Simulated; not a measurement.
# CoO3Ca2, revPBE with spin-orbit coupling: a self-consistent calculation at fixed positions

Program: an electronic-structure code (development build), plane waves with its own PAW datasets. The cell is strained, with displaced atoms. It was generated, and needn't be a real material.

## Input

Lengths are in Å, energies in eV and positions fractional. Keys for the starting density, mixing and convergence are left out.

```yaml
crystal:
  lattice:
    - [2.346303, 2.346001, -0.066264]
    - [2.401645, -2.404691, 0.102243]
    - [1.428173, 0.378186, -11.070481]
  atoms:
    - { symbol: Co, position: [0.711458, 0.740237, 0.505601], spin: 3, spin_axis: [0.10903, -0.02458, 0.99373] }
    - { symbol: O, position: [0.18573, 0.202422, 0.499032] }
    - { symbol: O, position: [0.868762, 0.816311, 0.331108] }
    - { symbol: Ca, position: [0.301636, 0.371382, 0.281403] }
    - { symbol: Ca, position: [0.206002, 0.194805, 0.706687] }
    - { symbol: O, position: [0.726016, 0.662286, 0.683085] }
kpoints:
  mp_grid: { grid: [6, 5, 2], shift: [0.0, 0.0, 0.5] }
magnetization:
  noncollinear: true
  spin_orbit: true
scf:
  occupations: { method: fermi_dirac }
hamiltonian:
  pseudopotentials: { kind: paw_fr }
  xc: revpbe
basis:
  ecutwfc: 420
```

## Result

- Free energy: -10479.1782 eV per cell, -1746.5297 eV per atom (its zero depends on the PAW datasets)
- Energy extrapolated to zero smearing: -10479.1247 eV per cell
- Valence electrons: 55
- k-points at the start of the run: 60
- Spin: spinor wavefunctions
- Total spin moment of the cell: about (0.1, -0.1, 3.1) μB

Electrons near each atom are the smooth valence density's integral over a sphere (radii in Å: Co 1.39, O 0.95, Ca 1.40). The spheres may overlap, only waves up to 11 Å⁻¹ are summed, and the values aren't ionic charges. The spin moments are the program's own, under a smooth weight round each atom that overlaps its neighbours', so an atom can show some of a neighbour's spin and they needn't add up to the total.

| Atom | Electrons | Spin moment (x, y, z), μB |
|---|---|---|
| Co 1 | 16.29 | 0.06, -0.07, 2.53 |
| O 2 | 5.55 | 0.01, -0.01, 0.33 |
| O 3 | 5.67 | 0.01, -0.01, 0.19 |
| Ca 4 | 8.62 | 0.00, 0.00, 0.01 |
| Ca 5 | 8.62 | 0.00, 0.00, 0.01 |
| O 6 | 5.67 | 0.00, -0.01, 0.17 |

Long-wave Fourier components of the smooth valence density, as its integral over the cell times exp(-iG·r), in electrons:

| h k l | d, Å | Re | Im |
|---|---|---|---|
| 0 0 1 | 11.060 | -32.2 | 0.63 |
| 0 0 2 | 5.530 | -0.20 | -1.47 |
| 0 0 3 | 3.687 | 0.13 | 0.94 |
| 0 1 0 | 3.398 | -2.13 | 6.85 |
| 1 0 0 | 3.289 | 1.06 | 4.95 |
| 0 1 1 | 3.282 | 0.54 | -7.67 |
| 1 0 1 | 3.275 | -1.91 | -9.29 |
| 0 1 -1 | 3.215 | -1.07 | -11.5 |
| 1 0 -1 | 3.043 | 1.58 | -8.58 |
| 1 0 2 | 3.010 | -1.38 | 14.5 |
| 0 1 2 | 2.944 | 2.21 | 12.2 |
| 0 1 -2 | 2.848 | 3.92 | 10.3 |
| 0 0 4 | 2.765 | 20.1 | -0.24 |
| 1 0 -2 | 2.673 | -2.56 | 10.1 |

This state isn't known to be the ground state.
